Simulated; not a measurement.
# Sr4F24Pb4, r2SCAN: a self-consistent calculation at fixed positions

Program: an electronic-structure code (development build), plane waves with its own PAW datasets. The cell is a slab in vacuum. It was generated, and needn't be a real material.

## Input

Lengths are in Å, energies in eV and positions fractional. Keys for the starting density, mixing and convergence are left out.

```yaml
crystal:
  lattice:
    - [5.213644, 0.0, 0.0]
    - [-0.111288, -9.025595, 0.0]
    - [0.0, 0.0, 17.692341]
  atoms:
    - { symbol: Sr, position: [0.015962, 0.014132, 0.10308] }
    - { symbol: Sr, position: [0.961947, 0.970199, 0.394614] }
    - { symbol: Sr, position: [0.008166, 0.48437, 0.099049] }
    - { symbol: Sr, position: [0.995375, 0.498091, 0.399302] }
    - { symbol: F, position: [0.216892, 0.256382, 0.160878] }
    - { symbol: F, position: [0.169784, 0.245567, 0.448817] }
    - { symbol: F, position: [0.763928, 0.743153, 0.163582] }
    - { symbol: F, position: [0.785531, 0.740093, 0.449484] }
    - { symbol: F, position: [0.817742, 0.240357, 0.043951] }
    - { symbol: F, position: [0.791065, 0.24351, 0.343849] }
    - { symbol: F, position: [0.218315, 0.736447, 0.037872] }
    - { symbol: F, position: [0.191272, 0.748602, 0.343062] }
    - { symbol: F, position: [0.788115, 0.75493, 0.048104] }
    - { symbol: F, position: [0.814935, 0.726549, 0.332792] }
    - { symbol: F, position: [0.20928, 0.242767, 0.048123] }
    - { symbol: F, position: [0.199998, 0.244928, 0.340039] }
    - { symbol: F, position: [0.231893, 0.731355, 0.168847] }
    - { symbol: F, position: [0.187261, 0.71977, 0.439367] }
    - { symbol: F, position: [0.789447, 0.227996, 0.15393] }
    - { symbol: F, position: [0.812187, 0.228896, 0.441079] }
    - { symbol: F, position: [0.959284, 0.487336, 0.246786] }
    - { symbol: F, position: [0.039425, 0.482072, 0.538027] }
    - { symbol: F, position: [0.482008, 0.001595, 0.093021] }
    - { symbol: F, position: [0.509272, 0.978235, 0.387009] }
    - { symbol: F, position: [0.503064, 0.988985, 0.249428] }
    - { symbol: F, position: [0.475549, 0.995083, 0.54818] }
    - { symbol: F, position: [0.489549, 0.488965, 0.247706] }
    - { symbol: F, position: [0.480529, 0.480248, 0.54385] }
    - { symbol: Pb, position: [0.518053, 0.224068, 0.243367] }
    - { symbol: Pb, position: [0.511771, 0.227595, 0.542] }
    - { symbol: Pb, position: [0.47375, 0.764556, 0.239947] }
    - { symbol: Pb, position: [0.460329, 0.728067, 0.53364] }
kpoints:
  mp_grid: { grid: [4, 2, 1], shift: [0.0, 0.0, 0.0] }
magnetization:
  spin_polarized: false
scf:
  occupations: { method: fermi_dirac }
  lower_state_search: "off"
hamiltonian:
  pseudopotentials: { kind: paw }
  xc: r2scan
basis:
  ecutwfc: 500
```

## Result

- Free energy: -81334.8252 eV per cell, -2541.7133 eV per atom (its zero depends on the PAW datasets)
- Energy extrapolated to zero smearing: -81334.4940 eV per cell
- Valence electrons: 264
- k-points at the start of the run: 6
- Spin: not polarised

Electrons near each atom are the smooth valence density's integral over a sphere (radii in Å: Sr 1.40, F 0.96, Pb 1.40). The spheres may overlap, only waves up to 11 Å⁻¹ are summed, and the values aren't ionic charges.

| Atom | Electrons |
|---|---|
| Sr 1 | 7.96 |
| Sr 2 | 7.98 |
| Sr 3 | 7.89 |
| Sr 4 | 7.99 |
| F 5 | 6.69 |
| F 6 | 6.64 |
| F 7 | 6.70 |
| F 8 | 6.73 |
| F 9 | 6.56 |
| F 10 | 6.64 |
| F 11 | 6.52 |
| F 12 | 6.67 |
| F 13 | 6.50 |
| F 14 | 6.66 |
| F 15 | 6.57 |
| F 16 | 6.62 |
| F 17 | 6.83 |
| F 18 | 6.75 |
| F 19 | 6.70 |
| F 20 | 6.67 |
| F 21 | 6.62 |
| F 22 | 6.63 |
| F 23 | 6.63 |
| F 24 | 6.70 |
| F 25 | 6.78 |
| F 26 | 6.72 |
| F 27 | 6.64 |
| F 28 | 6.69 |
| Pb 29 | 11.83 |
| Pb 30 | 11.82 |
| Pb 31 | 12.35 |
| Pb 32 | 11.83 |

Long-wave Fourier components of the smooth valence density, as the integral over the cell of the density times exp(-iG·r), in electrons:

| h k l | d, Å | Re | Im |
|---|---|---|---|
| 0 0 1 | 17.692 | -43.8 | -132 |
| 0 1 0 | 9.026 | 1.76 | -1.11 |
| 0 0 2 | 8.846 | 28.7 | -21.2 |
| 0 1 1 | 8.040 | 9.89 | -7.00 |
| 0 1 -1 | 8.040 | 7.20 | 3.16 |
| 0 1 2 | 6.318 | -4.50 | 0.54 |
| 0 1 -2 | 6.318 | 7.04 | -4.14 |
| 0 0 3 | 5.897 | -27.7 | -17.5 |
| 1 0 0 | 5.213 | -10.9 | -3.79 |
| 1 0 1 | 5.001 | 23.1 | -3.28 |
| 1 0 -1 | 5.001 | 18.0 | 5.70 |
| 0 1 3 | 4.937 | 8.08 | -18.6 |
| 0 1 -3 | 4.937 | 8.61 | 21.0 |
| 1 -1 0 | 4.539 | -33.6 | 9.16 |

This state isn't known to be the ground state.
